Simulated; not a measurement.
# BaTiO3, HSE06: a self-consistent calculation at fixed positions

Program: an electronic-structure code (development build), plane waves with its own PAW datasets. The cell matches entry 2100858 of the Crystallography Open Database, at 1.021 times its volume per atom.

## Input

Lengths are in Å, energies in eV and positions fractional. Keys for the starting density, mixing and convergence are left out.

```yaml
crystal:
  lattice:
    - [4.02801924, 0.0, 0.0]
    - [0.0, 4.02801924, 0.0]
    - [0.0, 0.0, 4.04634764]
  atoms:
    - { symbol: Ba, position: [0.0, 0.0, 0.0] }
    - { symbol: Ti, position: [0.5, 0.5, 0.482], spin: 1.0 }
    - { symbol: O, position: [0.5, 0.5, 0.016] }
    - { symbol: O, position: [0.5, 0.0, 0.515] }
    - { symbol: O, position: [0.0, 0.5, 0.515] }
kpoints:
  mp_grid: { grid: [3, 3, 3], shift: [0, 0, 0] }
magnetization:
  spin_polarized: true
scf:
  occupations: { method: fermi_dirac }
hamiltonian:
  pseudopotentials: { kind: paw }
  xc: hse06
basis:
  ecutwfc: 420
```

## Result

The hybrid ran on the mesh above. Its free energy and density were then corrected to a 5×5×5 mesh, by adding the change that a PBE run showed between the two meshes.

- Free energy: -10163.4307 eV per cell, -2032.6861 eV per atom (its zero depends on the PAW datasets)
- Valence electrons: 40
- k-points at the start of the run: 6
- Spin: collinear, with every site's spin moment under 0.01 μB

Electrons near each atom are the smooth valence density's integral over a sphere (radii in Å: Ba 1.40, Ti 1.40, O 0.95). The spheres may overlap, only waves up to 11 Å⁻¹ are summed, and the values aren't ionic charges.

| Atom | Electrons |
|---|---|
| Ba 1 | 7.42 |
| Ti 2 | 11.54 |
| O 3 | 5.74 |
| O 4 | 5.73 |
| O 5 | 5.73 |

Long-wave Fourier components of the smooth valence density, as its integral over the cell times exp(-iG·r), in electrons:

| h k l | d, Å | Re | Im |
|---|---|---|---|
| 0 0 1 | 4.046 | -8.43 | -0.53 |
| 0 1 0 | 4.028 | -8.47 | 0.00 |
| 1 0 0 | 4.028 | -8.47 | 0.00 |
| 0 1 1 | 2.855 | 5.48 | 1.24 |
| 0 1 -1 | 2.855 | 5.48 | -1.24 |
| 1 0 1 | 2.855 | 5.48 | 1.24 |
| 1 0 -1 | 2.855 | 5.48 | -1.24 |
| 1 1 0 | 2.848 | 5.47 | 0.00 |
| 1 -1 0 | 2.848 | 5.47 | 0.00 |
| 1 1 1 | 2.329 | 7.23 | -1.72 |
| 1 1 -1 | 2.329 | 7.23 | 1.72 |
| 1 -1 1 | 2.329 | 7.23 | -1.72 |
| 1 -1 -1 | 2.329 | 7.23 | 1.72 |
| 0 0 2 | 2.023 | 14.7 | -0.74 |

This state isn't known to be the ground state. A hybrid can settle in a wrong state on a partly filled d or f shell, so these values are doubtful.
